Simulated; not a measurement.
# NiSi3P4, a composed functional: a self-consistent calculation at fixed positions

Program: an electronic-structure code (development build), plane waves with its own PAW datasets. The cell is strained, with displaced atoms. It was generated, and needn't be a real material.

## Input

Lengths are in Å, energies in eV and positions fractional. Keys for the starting density, mixing and convergence are left out.

```yaml
crystal:
  lattice:
    - [-0.031697, 4.9781, -0.012546]
    - [5.110781, -0.031697, 0.062364]
    - [2.476994, 2.485785, -4.886422]
  atoms:
    - { symbol: Ni, position: [0.976641, 0.994191, 0.95705] }
    - { symbol: Si, position: [0.462863, 0.430174, 0.023704] }
    - { symbol: P, position: [0.587759, 0.139832, 0.264375] }
    - { symbol: P, position: [0.874738, 0.885931, 0.720157] }
    - { symbol: P, position: [0.125175, 0.704265, 0.195164] }
    - { symbol: P, position: [0.388409, 0.368093, 0.732842] }
    - { symbol: Si, position: [0.266374, 0.763081, 0.491443] }
    - { symbol: Si, position: [0.739258, 0.205209, 0.531333] }
kpoints:
  mp_grid: { grid: [4, 4, 4], shift: [0.0, 0.0, 0.0] }
magnetization:
  spin_polarized: false
scf:
  occupations: { method: fermi_dirac, width: 0.124 }
  lower_state_search: "off"
hamiltonian:
  pseudopotentials: { kind: paw }
  xc: { exchange: { pbe: 0.48, rpbe: 0.52 }, correlation: pbe }
basis:
  ecutwfc: 420
```

## Result

- Free energy: -10780.9749 eV per cell, -1347.6219 eV per atom (its zero depends on the PAW datasets)
- Energy extrapolated to zero smearing: -10780.9310 eV per cell
- Valence electrons: 50
- k-points at the start of the run: 36
- Spin: not polarised

Electrons near each atom are the smooth valence density's integral over a sphere (radii in Å: Ni 1.38, Si 1.40, P 1.39). The spheres may overlap, only waves up to 11 Å⁻¹ are summed, and the values aren't ionic charges.

| Atom | Electrons |
|---|---|
| Ni 1 | 18.49 |
| Si 2 | 4.11 |
| P 3 | 5.43 |
| P 4 | 5.69 |
| P 5 | 4.99 |
| P 6 | 5.23 |
| Si 7 | 4.08 |
| Si 8 | 4.30 |

Long-wave Fourier components of the smooth valence density, as its integral over the cell times exp(-iG·r), in electrons:

| h k l | d, Å | Re | Im |
|---|---|---|---|
| 0 0 1 | 4.910 | 12.9 | 4.40 |
| 0 1 0 | 4.579 | 16.0 | 0.06 |
| 0 1 1 | 4.487 | 12.6 | 4.34 |
| 1 0 1 | 4.449 | 12.2 | 5.47 |
| 1 0 0 | 4.431 | 12.4 | 1.47 |
| 1 -1 0 | 3.588 | 13.5 | -0.46 |
| 1 1 1 | 3.543 | 11.5 | 6.52 |
| 1 -1 1 | 2.926 | 13.3 | 10.6 |
| 1 1 0 | 2.892 | 16.5 | 9.68 |
| 1 -1 -1 | 2.868 | 16.3 | -8.68 |
| 1 1 2 | 2.855 | 13.7 | 2.67 |
| 0 1 -1 | 2.788 | 10.8 | -2.61 |
| 1 0 2 | 2.741 | 9.70 | 7.23 |
| 1 0 -1 | 2.729 | 13.2 | -2.65 |

This state isn't known to be the ground state.
